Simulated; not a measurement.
# Ru2Be6, r2SCAN: a self-consistent calculation at fixed positions

Program: an electronic-structure code (development build), plane waves with its own PAW datasets. The cell is a known structure type with other elements put in, then strained and with its atoms displaced. It was generated, and needn't be a real material.

## Input

Lengths are in Å, energies in eV and positions fractional. Keys for the starting density, mixing and convergence are left out.

```yaml
crystal:
  lattice:
    - [4.264185, 0.089863, -0.109693]
    - [0.089863, 4.306066, 0.084021]
    - [-0.109693, 0.084021, 4.215257]
  atoms:
    - { symbol: Ru, position: [0.000714, 0.015648, 0.021854] }
    - { symbol: Ru, position: [0.507948, 0.49973, 0.5004] }
    - { symbol: Be, position: [0.256334, 0.971331, 0.519792] }
    - { symbol: Be, position: [0.498181, 0.754296, 0.024274] }
    - { symbol: Be, position: [0.778937, 0.995227, 0.523205] }
    - { symbol: Be, position: [0.491083, 0.252695, 0.043479] }
    - { symbol: Be, position: [0.991103, 0.511269, 0.731468] }
    - { symbol: Be, position: [0.013828, 0.502952, 0.258187] }
kpoints:
  mp_grid: { grid: [4, 4, 4], shift: [0.0, 0.0, 0.0] }
magnetization:
  spin_polarized: false
scf:
  occupations: { method: fermi_dirac }
  lower_state_search: "off"
hamiltonian:
  pseudopotentials: { kind: paw }
  xc: r2scan
basis:
  ecutwfc: 500
```

## Result

- Free energy: -12341.2569 eV per cell, -1542.6571 eV per atom (its zero depends on the PAW datasets)
- Energy extrapolated to zero smearing: -12341.2082 eV per cell
- Valence electrons: 44
- k-points at the start of the run: 36
- Spin: not polarised

Electrons near each atom are the smooth valence density's integral over a sphere (radii in Å: Ru 1.40, Be 1.31). The spheres may overlap, only waves up to 11 Å⁻¹ are summed, and the values aren't ionic charges.

| Atom | Electrons |
|---|---|
| Ru 1 | 15.58 |
| Ru 2 | 15.62 |
| Be 3 | 2.38 |
| Be 4 | 2.33 |
| Be 5 | 2.39 |
| Be 6 | 2.37 |
| Be 7 | 2.35 |
| Be 8 | 2.40 |

Long-wave Fourier components of the smooth valence density, as its integral over the cell times exp(-iG·r), in electrons:

| h k l | d, Å | Re | Im |
|---|---|---|---|
| 0 1 0 | 4.301 | -0.07 | -0.88 |
| 1 0 0 | 4.257 | 0.19 | 0.42 |
| 0 0 1 | 4.208 | -0.36 | -1.84 |
| 1 1 0 | 3.093 | 18.8 | -1.46 |
| 1 0 -1 | 3.075 | 18.5 | 0.47 |
| 0 1 1 | 3.072 | 18.3 | -2.27 |
| 1 -1 0 | 2.962 | 18.1 | 0.39 |
| 0 1 -1 | 2.948 | 18.3 | 0.08 |
| 1 0 1 | 2.917 | 17.4 | -1.58 |
| 1 1 -1 | 2.503 | -0.13 | 0.65 |
| 1 -1 -1 | 2.500 | -0.15 | 2.24 |
| 1 1 1 | 2.482 | -0.22 | -1.49 |
| 1 -1 1 | 2.351 | 0.07 | 0.04 |
| 0 2 0 | 2.150 | 13.0 | -1.18 |

This state isn't known to be the ground state.
